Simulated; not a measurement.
# Y6Hf2C6, PBE: a self-consistent calculation at fixed positions

Program: an electronic-structure code (development build), plane waves with its own PAW datasets. The cell is a known structure type with other elements put in, at an estimated volume. It was generated, and needn't be a real material.

## Input

Lengths are in Å, energies in eV and positions fractional. Keys for the starting density, mixing and convergence are left out.

```yaml
crystal:
  lattice:
    - [7.097561, 0.0, 0.0]
    - [0.0, 3.601212, 0.0]
    - [0.0, 0.0, 10.060501]
  atoms:
    - { symbol: "Y", position: [0.49213, 0.5, 0.19895] }
    - { symbol: "Y", position: [0.00787, 0.5, 0.19895] }
    - { symbol: "Y", position: [0.99213, 0.5, 0.80105] }
    - { symbol: "Y", position: [0.50787, 0.5, 0.80105] }
    - { symbol: "Y", position: [0.25, 0.0, 0.45824] }
    - { symbol: "Y", position: [0.75, 0.0, 0.54176] }
    - { symbol: Hf, position: [0.25, 0.0, 0.0068] }
    - { symbol: Hf, position: [0.75, 0.0, 0.9932] }
    - { symbol: C, position: [0.4911, 0.5, 0.5655] }
    - { symbol: C, position: [0.0089, 0.5, 0.5655] }
    - { symbol: C, position: [0.9911, 0.5, 0.4345] }
    - { symbol: C, position: [0.5089, 0.5, 0.4345] }
    - { symbol: C, position: [0.25, 0.0, 0.2093] }
    - { symbol: C, position: [0.75, 0.0, 0.7907] }
kpoints:
  mp_grid: { grid: [3, 5, 2], shift: [0.5, 0.0, 0.5] }
magnetization:
  spin_polarized: false
scf:
  occupations: { method: fermi_dirac }
  lower_state_search: "off"
hamiltonian:
  pseudopotentials: { kind: paw }
  xc: pbe
basis:
  ecutwfc: 420
```

## Result

- Free energy: -56043.2613 eV per cell, -4003.0901 eV per atom (its zero depends on the PAW datasets)
- Energy extrapolated to zero smearing: -56043.1057 eV per cell
- Valence electrons: 142
- k-points at the start of the run: 6
- Spin: not polarised

Electrons near each atom are the smooth valence density's integral over a sphere (radii in Å: Y 1.40, Hf 1.40, C 1.06). The spheres may overlap, only waves up to 11 Å⁻¹ are summed, and the values aren't ionic charges.

| Atom | Electrons |
|---|---|
| Y 1 | 9.03 |
| Y 2 | 9.03 |
| Y 3 | 9.03 |
| Y 4 | 9.03 |
| Y 5 | 8.93 |
| Y 6 | 8.93 |
| Hf 7 | 24.19 |
| Hf 8 | 24.19 |
| C 9 | 4.21 |
| C 10 | 4.21 |
| C 11 | 4.21 |
| C 12 | 4.21 |
| C 13 | 3.85 |
| C 14 | 3.85 |

Long-wave Fourier components of the smooth valence density, as its integral over the cell times exp(-iG·r), in electrons:

| h k l | d, Å | Re | Im |
|---|---|---|---|
| 0 0 1 | 10.060 | 31.0 | 0.00 |
| 1 0 1 | 5.800 | -14.8 | 0.00 |
| 1 0 -1 | 5.800 | 14.8 | 0.00 |
| 0 0 2 | 5.030 | 35.0 | 0.00 |
| 1 0 2 | 4.104 | -0.97 | 0.00 |
| 1 0 -2 | 4.104 | 0.97 | 0.00 |
| 0 1 0 | 3.601 | 20.4 | 0.00 |
| 2 0 0 | 3.549 | -20.7 | 0.00 |
| 0 1 1 | 3.390 | 29.4 | 0.00 |
| 0 1 -1 | 3.390 | 29.4 | 0.00 |
| 0 0 3 | 3.353 | 2.46 | 0.00 |
| 2 0 1 | 3.347 | -29.3 | 0.00 |
| 2 0 -1 | 3.347 | -29.3 | 0.00 |
| 1 1 1 | 3.059 | -8.37 | 0.00 |

This state isn't known to be the ground state.
